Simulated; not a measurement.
# O4Pt3, r2SCAN: a self-consistent calculation at fixed positions

Program: an electronic-structure code (development build), plane waves with its own PAW datasets. The cell matches entry 1538030 of the Crystallography Open Database, at 1.007 times its volume per atom.

## Input

Lengths are in Å, energies in eV and positions fractional. Keys for the starting density, mixing and convergence are left out.

```yaml
crystal:
  lattice:
    - [-3.12652629, 3.12652629, 3.12652629]
    - [3.12652629, -3.12652629, 3.12652629]
    - [3.12652629, 3.12652629, -3.12652629]
  atoms:
    - { symbol: O, position: [0.5, 0.5, 0.5] }
    - { symbol: O, position: [0.0, 0.0, 0.5] }
    - { symbol: O, position: [0.5, 0.0, 0.0] }
    - { symbol: O, position: [0.0, 0.5, 0.0] }
    - { symbol: Pt, position: [0.0, 0.5, 0.5] }
    - { symbol: Pt, position: [0.5, 0.0, 0.5] }
    - { symbol: Pt, position: [0.5, 0.5, 0.0] }
kpoints:
  mp_grid: { grid: [4, 4, 4], shift: [0.5, 0.5, 0.5] }
magnetization:
  spin_polarized: false
scf:
  occupations: { method: fermi_dirac, width: 0.0351 }
  lower_state_search: "off"
hamiltonian:
  pseudopotentials: { kind: paw }
  xc: r2scan
basis:
  ecutwfc: 500
```

## Result

- Free energy: -39862.8068 eV per cell, -5694.6867 eV per atom (its zero depends on the PAW datasets)
- Energy extrapolated to zero smearing: -39862.7884 eV per cell
- Valence electrons: 78
- k-points at the start of the run: 6
- Spin: not polarised

Electrons near each atom are the smooth valence density's integral over a sphere (radii in Å: O 0.95, Pt 1.40). The spheres may overlap, only waves up to 11 Å⁻¹ are summed, and the values aren't ionic charges.

| Atom | Electrons |
|---|---|
| O 1 | 5.24 |
| O 2 | 5.24 |
| O 3 | 5.24 |
| O 4 | 5.24 |
| Pt 5 | 16.25 |
| Pt 6 | 16.25 |
| Pt 7 | 16.25 |

Long-wave Fourier components of the smooth valence density, as its integral over the cell times exp(-iG·r), in electrons:

| h k l | d, Å | Re | Im |
|---|---|---|---|
| 0 0 1 | 4.422 | -13.8 | 0.00 |
| 0 1 0 | 4.422 | -13.8 | 0.00 |
| 0 1 -1 | 4.422 | -13.8 | 0.00 |
| 1 0 0 | 4.422 | -13.8 | 0.00 |
| 1 0 -1 | 4.422 | -13.8 | 0.00 |
| 1 -1 0 | 4.422 | -13.8 | 0.00 |
| 1 1 -1 | 3.127 | 15.6 | 0.00 |
| 1 -1 1 | 3.127 | 15.6 | 0.00 |
| 1 -1 -1 | 3.127 | 15.6 | 0.00 |
| 0 1 1 | 2.553 | -9.11 | 0.00 |
| 0 1 -2 | 2.553 | -9.11 | 0.00 |
| 0 2 -1 | 2.553 | -9.11 | 0.00 |
| 1 0 1 | 2.553 | -9.11 | 0.00 |
| 1 0 -2 | 2.553 | -9.11 | 0.00 |

This state isn't known to be the ground state.
